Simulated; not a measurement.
# Au3Sn3Nd3, PBE: a self-consistent calculation at fixed positions

Program: an electronic-structure code (development build), plane waves with its own PAW datasets. The cell is a known structure type with other elements put in, then strained and with its atoms displaced. It was generated, and needn't be a real material.

## Input

Lengths are in Å, energies in eV and positions fractional. Keys for the starting density, mixing and convergence are left out.

```yaml
crystal:
  lattice:
    - [3.569078, 6.455409, 0.019366]
    - [-4.005074, 6.707132, 0.403777]
    - [-0.201422, 0.128008, 3.958485]
  atoms:
    - { symbol: Au, position: [0.33249, 0.326375, 0.018245] }
    - { symbol: Au, position: [0.627086, 0.708446, 0.988488] }
    - { symbol: Sn, position: [0.230066, 0.740426, 0.019294] }
    - { symbol: Sn, position: [0.739625, 0.012917, 0.970765] }
    - { symbol: Sn, position: [0.006651, 0.258238, 0.959049] }
    - { symbol: Nd, position: [0.577563, 0.395576, 0.487789] }
    - { symbol: Nd, position: [0.417696, 0.980097, 0.477757] }
    - { symbol: Nd, position: [0.949551, 0.608418, 0.529786] }
    - { symbol: Au, position: [0.005098, 0.988422, 0.530966] }
kpoints:
  mp_grid: { grid: [3, 3, 5], shift: [0.5, 0.0, 0.5] }
magnetization:
  spin_polarized: false
scf:
  occupations: { method: fermi_dirac }
  lower_state_search: "off"
hamiltonian:
  pseudopotentials: { kind: paw }
  xc: pbe
basis:
  ecutwfc: 420
```

## Result

- Free energy: -79512.7007 eV per cell, -8834.7445 eV per atom (its zero depends on the PAW datasets)
- Energy extrapolated to zero smearing: -79511.8449 eV per cell
- Valence electrons: 141
- k-points at the start of the run: 23
- Spin: not polarised

Electrons near each atom are the smooth valence density's integral over a sphere (radii in Å: Au 1.40, Sn 1.40, Nd 1.40). The spheres may overlap, only waves up to 11 Å⁻¹ are summed, and the values aren't ionic charges.

| Atom | Electrons |
|---|---|
| Au 1 | 18.06 |
| Au 2 | 18.14 |
| Sn 3 | 12.49 |
| Sn 4 | 12.51 |
| Sn 5 | 12.40 |
| Nd 6 | 11.65 |
| Nd 7 | 11.77 |
| Nd 8 | 11.68 |
| Au 9 | 18.18 |

Long-wave Fourier components of the smooth valence density, as its integral over the cell times exp(-iG·r), in electrons:

| h k l | d, Å | Re | Im |
|---|---|---|---|
| 0 1 0 | 6.715 | 8.87 | 3.26 |
| 1 1 0 | 6.561 | 1.40 | 1.80 |
| 1 0 0 | 6.367 | 0.33 | -0.27 |
| 0 0 1 | 3.938 | 17.7 | 5.04 |
| 1 2 0 | 3.888 | 22.7 | 0.11 |
| 1 -1 0 | 3.767 | 19.6 | 5.56 |
| 2 1 0 | 3.686 | 19.9 | -4.55 |
| 0 1 1 | 3.587 | -10.0 | 1.44 |
| 1 1 1 | 3.469 | -10.9 | 2.16 |
| 1 0 -1 | 3.433 | -7.42 | -11.6 |
| 0 2 0 | 3.357 | -4.14 | 6.18 |
| 1 1 -1 | 3.291 | -14.1 | 1.08 |
| 2 2 0 | 3.281 | 6.42 | 10.3 |
| 1 0 1 | 3.271 | -17.5 | 3.29 |

This state isn't known to be the ground state.
